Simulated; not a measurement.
# Sn2As4Zn2, r2SCAN: a self-consistent calculation at fixed positions

Program: an electronic-structure code (development build), plane waves with its own PAW datasets. The cell is a slab in vacuum. It was generated, and needn't be a real material.

## Input

Lengths are in Å, energies in eV and positions fractional. Keys for the starting density, mixing and convergence are left out.

```yaml
crystal:
  lattice:
    - [10.710928, 0.0, 0.0]
    - [1.80138, -5.693282, 0.0]
    - [0.0, 0.0, 19.84152464]
  atoms:
    - { symbol: Sn, position: [0.744838, 0.644032, 0.50465828] }
    - { symbol: Sn, position: [0.118609, 0.489406, 0.55026889] }
    - { symbol: As, position: [0.520512, 0.503926, 0.49375119] }
    - { symbol: As, position: [0.155893, 0.696804, 0.44724836] }
    - { symbol: As, position: [0.351849, 0.087444, 0.5716055] }
    - { symbol: As, position: [0.927772, 0.295394, 0.53316343] }
    - { symbol: Zn, position: [0.973844, 0.017577, 0.4283945] }
    - { symbol: Zn, position: [0.363453, 0.816859, 0.47025936] }
kpoints:
  mp_grid: { grid: [2, 3, 1], shift: [0.5, 0.0, 0.0] }
magnetization:
  spin_polarized: false
scf:
  occupations: { method: fermi_dirac }
  lower_state_search: "off"
hamiltonian:
  pseudopotentials: { kind: paw }
  xc: r2scan
efield:
  axis: 3
  dipole_correction: true
  amplitude: 0.17
basis:
  ecutwfc: 500
```

## Result

- Free energy: -38180.3846 eV per cell, -4772.5481 eV per atom (its zero depends on the PAW datasets)
- Energy extrapolated to zero smearing: -38180.3004 eV per cell
- Valence electrons: 112
- k-points at the start of the run: 3
- Spin: not polarised

Electrons near each atom are the smooth valence density's integral over a sphere (radii in Å: Sn 1.40, As 1.40, Zn 1.40). The spheres may overlap, only waves up to 11 Å⁻¹ are summed, and the values aren't ionic charges.

| Atom | Electrons |
|---|---|
| Sn 1 | 12.13 |
| Sn 2 | 12.16 |
| As 3 | 13.94 |
| As 4 | 14.10 |
| As 5 | 13.64 |
| As 6 | 14.07 |
| Zn 7 | 11.03 |
| Zn 8 | 11.37 |

Long-wave Fourier components of the smooth valence density, as its integral over the cell times exp(-iG·r), in electrons:

| h k l | d, Å | Re | Im |
|---|---|---|---|
| 0 0 1 | 19.841 | -106 | 1.41 |
| 1 0 0 | 10.212 | 11.0 | -18.0 |
| 0 0 2 | 9.921 | 89.3 | -2.36 |
| 1 0 1 | 9.080 | -8.18 | 12.1 |
| 1 0 -1 | 9.080 | -11.0 | 19.4 |
| 1 0 2 | 7.116 | 3.83 | -4.06 |
| 1 0 -2 | 7.116 | 7.47 | -15.3 |
| 0 0 3 | 6.614 | -66.1 | 2.60 |
| 1 1 0 | 5.767 | 8.18 | -18.6 |
| 0 1 0 | 5.693 | -14.1 | 10.1 |
| 1 0 3 | 5.551 | 0.63 | -3.62 |
| 1 0 -3 | 5.551 | -0.70 | 6.32 |
| 1 1 1 | 5.538 | -3.57 | 2.27 |
| 1 1 -1 | 5.538 | -12.9 | 34.8 |

This state isn't known to be the ground state.
